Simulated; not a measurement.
# Ga6Rb2, HSE06: a self-consistent calculation at fixed positions

Program: an electronic-structure code (development build), plane waves with its own PAW datasets. The cell is a known structure type with other elements put in, at an estimated volume. It was generated, and needn't be a real material.

## Input

Lengths are in Å, energies in eV and positions fractional. Keys for the starting density, mixing and convergence are left out.

```yaml
crystal:
  lattice:
    - [5.799958, 0.0, 0.0]
    - [0.0, 5.799958, 0.0]
    - [0.0, 0.0, 5.799958]
  atoms:
    - { symbol: Ga, position: [0.25, 0.0, 0.5] }
    - { symbol: Ga, position: [0.5, 0.75, 0.0] }
    - { symbol: Ga, position: [0.75, 0.0, 0.5] }
    - { symbol: Ga, position: [0.5, 0.25, 0.0] }
    - { symbol: Ga, position: [0.0, 0.5, 0.75] }
    - { symbol: Ga, position: [0.0, 0.5, 0.25] }
    - { symbol: Rb, position: [0.0, 0.0, 0.0] }
    - { symbol: Rb, position: [0.5, 0.5, 0.5] }
kpoints:
  mp_grid: { grid: [2, 2, 2], shift: [0, 0, 0] }
magnetization:
  spin_polarized: false
scf:
  occupations: { method: fermi_dirac }
hamiltonian:
  pseudopotentials: { kind: paw }
  xc: hse06
basis:
  ecutwfc: 420
```

## Result

The hybrid ran on the mesh above. Its free energy and density were then corrected to a 3×3×3 mesh, by adding the change that a PBE run showed between the two meshes.

- Free energy: -29237.0296 eV per cell, -3654.6287 eV per atom (its zero depends on the PAW datasets)
- Valence electrons: 96
- k-points at the start of the run: 4
- Spin: not polarised

Electrons near each atom are the smooth valence density's integral over a sphere (radii in Å: Ga 1.40, Rb 1.40). The spheres may overlap, only waves up to 11 Å⁻¹ are summed, and the values aren't ionic charges.

| Atom | Electrons |
|---|---|
| Ga 1 | 11.74 |
| Ga 2 | 11.74 |
| Ga 3 | 11.74 |
| Ga 4 | 11.74 |
| Ga 5 | 11.74 |
| Ga 6 | 11.74 |
| Rb 7 | 7.67 |
| Rb 8 | 7.67 |

Long-wave Fourier components of the smooth valence density, as the integral over the cell of the density times exp(-iG·r), in electrons:

| h k l | d, Å | Re | Im |
|---|---|---|---|
| 0 1 1 | 4.101 | -9.60 | 0.00 |
| 0 1 -1 | 4.101 | -9.60 | 0.00 |
| 1 0 1 | 4.101 | -9.60 | 0.00 |
| 1 0 -1 | 4.101 | -9.60 | 0.00 |
| 1 1 0 | 4.101 | -9.60 | 0.00 |
| 1 -1 0 | 4.101 | -9.60 | 0.00 |
| 0 0 2 | 2.900 | 25.8 | 0.00 |
| 0 2 0 | 2.900 | 25.8 | 0.00 |
| 2 0 0 | 2.900 | 25.8 | 0.00 |
| 0 1 2 | 2.594 | 33.1 | 0.00 |
| 0 1 -2 | 2.594 | 33.1 | 0.00 |
| 0 2 1 | 2.594 | -33.1 | 0.00 |
| 0 2 -1 | 2.594 | -33.1 | 0.00 |
| 1 0 2 | 2.594 | -33.1 | 0.00 |

This state isn't known to be the ground state.
